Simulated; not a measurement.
# ZnSe, PBE: a self-consistent calculation at fixed positions

Program: an electronic-structure code (development build), plane waves with its own PAW datasets. The cell is a known structure type with other elements put in, at an estimated volume. It was generated, and needn't be a real material.

## Input

Lengths are in Å, energies in eV and positions fractional. Keys for the starting density, mixing and convergence are left out.

```yaml
crystal:
  lattice:
    - [0.0, 2.539777, 2.539777]
    - [2.539777, 0.0, 2.539777]
    - [2.539777, 2.539777, 0.0]
  atoms:
    - { symbol: Zn, position: [0.5, 0.5, 0.5] }
    - { symbol: Se, position: [0.0, 0.0, 0.0] }
kpoints:
  mp_grid: { grid: [6, 6, 6], shift: [0.0, 0.0, 0.0] }
magnetization:
  spin_polarized: false
scf:
  occupations: { method: fermi_dirac, width: 0.0368 }
  lower_state_search: "off"
hamiltonian:
  pseudopotentials: { kind: paw }
  xc: pbe
basis:
  ecutwfc: 420
```

## Result

- Free energy: -8788.6317 eV per cell, -4394.3158 eV per atom (its zero depends on the PAW datasets)
- Energy extrapolated to zero smearing: -8788.6305 eV per cell
- Valence electrons: 28
- k-points at the start of the run: 16
- Spin: not polarised

Electrons near each atom are the smooth valence density's integral over a sphere (radii in Å: Zn 1.40, Se 1.40). The spheres may overlap, only waves up to 11 Å⁻¹ are summed, and the values aren't ionic charges.

| Atom | Electrons |
|---|---|
| Zn 1 | 11.38 |
| Se 2 | 15.29 |

Long-wave Fourier components of the smooth valence density, as its integral over the cell times exp(-iG·r), in electrons:

| h k l | d, Å | Re | Im |
|---|---|---|---|
| 0 0 1 | 2.933 | 2.47 | 0.00 |
| 0 1 0 | 2.933 | 2.47 | 0.00 |
| 1 0 0 | 2.933 | 2.47 | 0.00 |
| 1 1 1 | 2.933 | 2.47 | 0.00 |
| 0 1 1 | 2.540 | 17.3 | 0.00 |
| 1 0 1 | 2.540 | 17.3 | 0.00 |
| 1 1 0 | 2.540 | 17.3 | 0.00 |
| 0 1 -1 | 1.796 | 12.8 | 0.00 |
| 1 0 -1 | 1.796 | 12.8 | 0.00 |
| 1 1 2 | 1.796 | 12.8 | 0.00 |
| 1 2 1 | 1.796 | 12.8 | 0.00 |
| 1 -1 0 | 1.796 | 12.8 | 0.00 |
| 2 1 1 | 1.796 | 12.8 | 0.00 |
| 0 1 2 | 1.532 | 0.75 | 0.00 |

This state isn't known to be the ground state.
